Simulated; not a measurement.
# Y2Cl2Mo2O8, r2SCAN: a self-consistent calculation at fixed positions

Program: an electronic-structure code (development build), plane waves with its own PAW datasets. The cell is strained, with displaced atoms. It was generated, and needn't be a real material.

## Input

Lengths are in Å, energies in eV and positions fractional. Keys for the starting density, mixing and convergence are left out.

```yaml
crystal:
  lattice:
    - [5.133944, 3.673881, 0.023182]
    - [5.080844, -3.598798, 0.053106]
    - [1.963387, 0.041833, -6.646146]
  atoms:
    - { symbol: "Y", position: [0.20088, 0.219571, 0.883408] }
    - { symbol: "Y", position: [0.773462, 0.795074, 0.113038] }
    - { symbol: Cl, position: [0.015427, 0.00854, 0.22319] }
    - { symbol: Cl, position: [0.975022, 0.987483, 0.777337] }
    - { symbol: Mo, position: [0.360603, 0.354022, 0.270305] }
    - { symbol: Mo, position: [0.626818, 0.63073, 0.747708] }
    - { symbol: O, position: [0.292203, 0.304942, 0.52818] }
    - { symbol: O, position: [0.702556, 0.715303, 0.462715] }
    - { symbol: O, position: [0.462044, 0.449583, 0.79565] }
    - { symbol: O, position: [0.53368, 0.535689, 0.207967] }
    - { symbol: O, position: [0.50261, 0.898581, 0.820603] }
    - { symbol: O, position: [0.111989, 0.494991, 0.136765] }
    - { symbol: O, position: [0.490798, 0.133737, 0.143079] }
    - { symbol: O, position: [0.892941, 0.505334, 0.850358] }
kpoints:
  mp_grid: { grid: [3, 3, 3], shift: [0.5, 0.0, 0.5] }
magnetization:
  spin_polarized: false
scf:
  occupations: { method: cold, width: 0.0112 }
  lower_state_search: "off"
hamiltonian:
  pseudopotentials: { kind: paw }
  xc: r2scan
basis:
  ecutwfc: 500
```

## Result

- Free energy: -24386.3908 eV per cell, -1741.8851 eV per atom (its zero depends on the PAW datasets)
- Energy extrapolated to zero smearing: -24386.3908 eV per cell
- Valence electrons: 112
- k-points at the start of the run: 14
- Spin: not polarised

Electrons near each atom are the smooth valence density's integral over a sphere (radii in Å: Y 1.40, Cl 1.28, Mo 1.40, O 0.95). The spheres may overlap, only waves up to 11 Å⁻¹ are summed, and the values aren't ionic charges.

| Atom | Electrons |
|---|---|
| Y 1 | 8.81 |
| Y 2 | 8.75 |
| Cl 3 | 6.30 |
| Cl 4 | 6.31 |
| Mo 5 | 14.67 |
| Mo 6 | 14.16 |
| O 7 | 5.81 |
| O 8 | 5.63 |
| O 9 | 5.82 |
| O 10 | 5.77 |
| O 11 | 5.83 |
| O 12 | 5.73 |
| O 13 | 5.93 |
| O 14 | 5.77 |

Long-wave Fourier components of the smooth valence density, as its integral over the cell times exp(-iG·r), in electrons:

| h k l | d, Å | Re | Im |
|---|---|---|---|
| 0 0 1 | 6.660 | 18.7 | 0.83 |
| 1 0 0 | 5.877 | -16.2 | -0.48 |
| 0 1 0 | 5.811 | -15.8 | -1.83 |
| 1 1 0 | 4.909 | -22.4 | 1.57 |
| 1 0 1 | 4.839 | -3.19 | 0.74 |
| 0 1 1 | 4.764 | -5.25 | -0.77 |
| 1 1 1 | 4.605 | 21.3 | 0.16 |
| 0 1 -1 | 4.074 | 10.2 | -0.43 |
| 1 0 -1 | 4.073 | 12.2 | 0.77 |
| 1 -1 0 | 3.636 | 44.1 | 1.33 |
| 1 1 -1 | 3.515 | -27.8 | -0.34 |
| 0 0 2 | 3.330 | -27.7 | 1.42 |
| 1 -1 1 | 3.203 | -6.97 | -1.97 |
| 1 1 2 | 3.196 | -2.78 | 1.26 |

This state isn't known to be the ground state.
